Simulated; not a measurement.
# B2La2N2Ni2, PBE: a self-consistent calculation at fixed positions

Program: an electronic-structure code (development build), plane waves with its own PAW datasets. The cell is strained, with displaced atoms. It was generated, and needn't be a real material.

## Input

Lengths are in Å, energies in eV and positions fractional. Keys for the starting density, mixing and convergence are left out.

```yaml
crystal:
  lattice:
    - [3.687066, 0.048683, -0.085335]
    - [0.048683, 3.702614, 0.040479]
    - [-0.174788, 0.082911, 7.617149]
  atoms:
    - { symbol: B, position: [0.75639, 0.747025, 0.441059] }
    - { symbol: B, position: [0.25229, 0.246184, 0.557074] }
    - { symbol: La, position: [0.245052, 0.247405, 0.167455] }
    - { symbol: La, position: [0.751996, 0.741134, 0.830562] }
    - { symbol: "N", position: [0.754439, 0.748843, 0.179823] }
    - { symbol: "N", position: [0.250526, 0.248744, 0.819808] }
    - { symbol: Ni, position: [0.754042, 0.259947, 0.494897] }
    - { symbol: Ni, position: [0.251146, 0.735494, 0.506679] }
kpoints:
  mp_grid: { grid: [5, 5, 3], shift: [0.5, 0.5, 0.0] }
magnetization:
  spin_polarized: false
scf:
  occupations: { method: fermi_dirac }
  lower_state_search: "off"
hamiltonian:
  pseudopotentials: { kind: paw }
  xc: pbe
basis:
  ecutwfc: 420
```

## Result

- Free energy: -25263.1065 eV per cell, -3157.8883 eV per atom (its zero depends on the PAW datasets)
- Energy extrapolated to zero smearing: -25263.0639 eV per cell
- Valence electrons: 74
- k-points at the start of the run: 38
- Spin: not polarised

Electrons near each atom are the smooth valence density's integral over a sphere (radii in Å: B 1.15, La 1.40, N 1.02, Ni 1.38). The spheres may overlap, only waves up to 11 Å⁻¹ are summed, and the values aren't ionic charges.

| Atom | Electrons |
|---|---|
| B 1 | 3.33 |
| B 2 | 3.35 |
| La 3 | 8.33 |
| La 4 | 8.33 |
| N 5 | 4.72 |
| N 6 | 4.71 |
| Ni 7 | 18.76 |
| Ni 8 | 18.76 |

Long-wave Fourier components of the smooth valence density, as its integral over the cell times exp(-iG·r), in electrons:

| h k l | d, Å | Re | Im |
|---|---|---|---|
| 0 0 1 | 7.610 | -26.2 | 0.20 |
| 0 0 2 | 3.805 | 21.6 | -0.35 |
| 0 1 0 | 3.701 | -2.50 | -0.04 |
| 1 0 0 | 3.683 | 0.64 | -0.01 |
| 1 0 -1 | 3.377 | -0.70 | 0.20 |
| 0 1 1 | 3.358 | 0.57 | -0.26 |
| 0 1 -1 | 3.299 | 3.55 | 0.25 |
| 1 0 1 | 3.256 | 0.56 | -0.26 |
| 1 0 -2 | 2.710 | 4.27 | 0.00 |
| 0 1 2 | 2.684 | -2.16 | -0.27 |
| 1 1 0 | 2.647 | 10.7 | -0.27 |
| 0 1 -2 | 2.623 | -1.83 | 0.02 |
| 1 0 2 | 2.587 | -3.52 | -0.11 |
| 1 -1 0 | 2.576 | -11.0 | 0.36 |

This state isn't known to be the ground state.
